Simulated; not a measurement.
# LaRbS2, r2SCAN: a self-consistent calculation at fixed positions

Program: an electronic-structure code (development build), plane waves with its own PAW datasets. The cell is a known structure type with other elements put in, then strained and with its atoms displaced. It was generated, and needn't be a real material.

## Input

Lengths are in Å, energies in eV and positions fractional. Keys for the starting density, mixing and convergence are left out.

```yaml
crystal:
  lattice:
    - [4.274772, -0.011555, 0.066271]
    - [-2.147393, 3.751745, -0.019818]
    - [0.119369, -2.471157, 7.256683]
  atoms:
    - { symbol: La, position: [0.525413, 0.001671, 0.509962] }
    - { symbol: Rb, position: [0.967425, 0.990157, 0.992841] }
    - { symbol: S, position: [0.200538, 0.464715, 0.738746] }
    - { symbol: S, position: [0.735527, 0.485016, 0.274374] }
kpoints:
  mp_grid: { grid: [5, 5, 3], shift: [0.0, 0.5, 0.0] }
magnetization:
  spin_polarized: false
scf:
  occupations: { method: fermi_dirac }
  lower_state_search: "off"
hamiltonian:
  pseudopotentials: { kind: paw }
  xc: r2scan
basis:
  ecutwfc: 500
```

## Result

- Free energy: -11362.5427 eV per cell, -2840.6357 eV per atom (its zero depends on the PAW datasets)
- Energy extrapolated to zero smearing: -11362.5427 eV per cell
- Valence electrons: 32
- k-points at the start of the run: 38
- Spin: not polarised

Electrons near each atom are the smooth valence density's integral over a sphere (radii in Å: La 1.40, Rb 1.40, S 1.32). The spheres may overlap, only waves up to 11 Å⁻¹ are summed, and the values aren't ionic charges.

| Atom | Electrons |
|---|---|
| La 1 | 8.08 |
| Rb 2 | 7.53 |
| S 3 | 5.39 |
| S 4 | 5.34 |

Long-wave Fourier components of the smooth valence density, as its integral over the cell times exp(-iG·r), in electrons:

| h k l | d, Å | Re | Im |
|---|---|---|---|
| 0 0 1 | 7.263 | -2.40 | 0.92 |
| 0 1 -1 | 3.687 | 0.31 | -0.09 |
| 1 0 0 | 3.669 | 0.72 | 2.07 |
| 1 -1 0 | 3.654 | -0.36 | 1.52 |
| 0 0 2 | 3.631 | 3.42 | 0.38 |
| 0 1 0 | 3.550 | 3.26 | -0.85 |
| 1 -1 1 | 3.546 | 3.06 | -0.15 |
| 1 0 -1 | 3.474 | 3.25 | -1.35 |
| 1 0 1 | 3.107 | 13.9 | 1.07 |
| 0 1 -2 | 3.076 | 13.9 | 1.71 |
| 1 -1 -1 | 3.039 | 13.8 | 0.55 |
| 1 -1 2 | 2.863 | 1.66 | 1.86 |
| 0 1 1 | 2.851 | 1.17 | 0.80 |
| 1 0 -2 | 2.780 | 0.82 | 0.76 |

This state isn't known to be the ground state.
